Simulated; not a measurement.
# IrMn3N, PBE: a self-consistent calculation at fixed positions

Program: an electronic-structure code (development build), plane waves with its own PAW datasets. The cell is strained, with displaced atoms. It was generated, and needn't be a real material.

## Input

Lengths are in Å, energies in eV and positions fractional. Keys for the starting density, mixing and convergence are left out.

```yaml
crystal:
  lattice:
    - [3.931732, -0.000117, 0.000182]
    - [-0.000117, 3.931906, 7.0e-06]
    - [0.000182, 7.0e-06, 3.931389]
  atoms:
    - { symbol: Ir, position: [0.998408, 0.001655, 0.988521] }
    - { symbol: Mn, position: [0.992665, 0.503264, 0.506054] }
    - { symbol: Mn, position: [0.510934, 0.991932, 0.509002] }
    - { symbol: Mn, position: [0.496079, 0.499054, 0.00241] }
    - { symbol: "N", position: [0.480118, 0.512391, 0.496637] }
kpoints:
  mp_grid: { grid: [5, 5, 5], shift: [0.0, 0.0, 0.0] }
magnetization:
  spin_polarized: false
scf:
  occupations: { method: fermi_dirac, width: 0.1464 }
  lower_state_search: "off"
hamiltonian:
  pseudopotentials: { kind: paw }
  xc: pbe
basis:
  ecutwfc: 420
```

## Result

- Free energy: -24015.9996 eV per cell, -4803.1999 eV per atom (its zero depends on the PAW datasets)
- Energy extrapolated to zero smearing: -24015.7087 eV per cell
- Valence electrons: 67
- k-points at the start of the run: 63
- Spin: not polarised

Electrons near each atom are the smooth valence density's integral over a sphere (radii in Å: Ir 1.40, Mn 1.40, N 1.02). The spheres may overlap, only waves up to 11 Å⁻¹ are summed, and the values aren't ionic charges.

| Atom | Electrons |
|---|---|
| Ir 1 | 15.83 |
| Mn 2 | 14.94 |
| Mn 3 | 14.95 |
| Mn 4 | 14.92 |
| N 5 | 5.12 |

Long-wave Fourier components of the smooth valence density, as its integral over the cell times exp(-iG·r), in electrons:

| h k l | d, Å | Re | Im |
|---|---|---|---|
| 0 1 0 | 3.932 | -3.50 | 0.96 |
| 1 0 0 | 3.932 | -3.45 | 0.72 |
| 0 0 1 | 3.931 | -3.50 | 1.76 |
| 1 -1 0 | 2.780 | 2.36 | 1.55 |
| 1 0 1 | 2.780 | 2.19 | -0.19 |
| 1 1 0 | 2.780 | 2.33 | 0.37 |
| 0 1 1 | 2.780 | 2.29 | -0.05 |
| 0 1 -1 | 2.780 | 2.35 | -2.19 |
| 1 0 -1 | 2.780 | 2.34 | -1.60 |
| 1 -1 1 | 2.270 | 29.6 | -1.14 |
| 1 1 1 | 2.270 | 29.6 | -0.27 |
| 1 -1 -1 | 2.270 | 29.6 | -0.20 |
| 1 1 -1 | 2.270 | 29.6 | 0.68 |
| 0 2 0 | 1.966 | 29.4 | 0.11 |

This state isn't known to be the ground state.
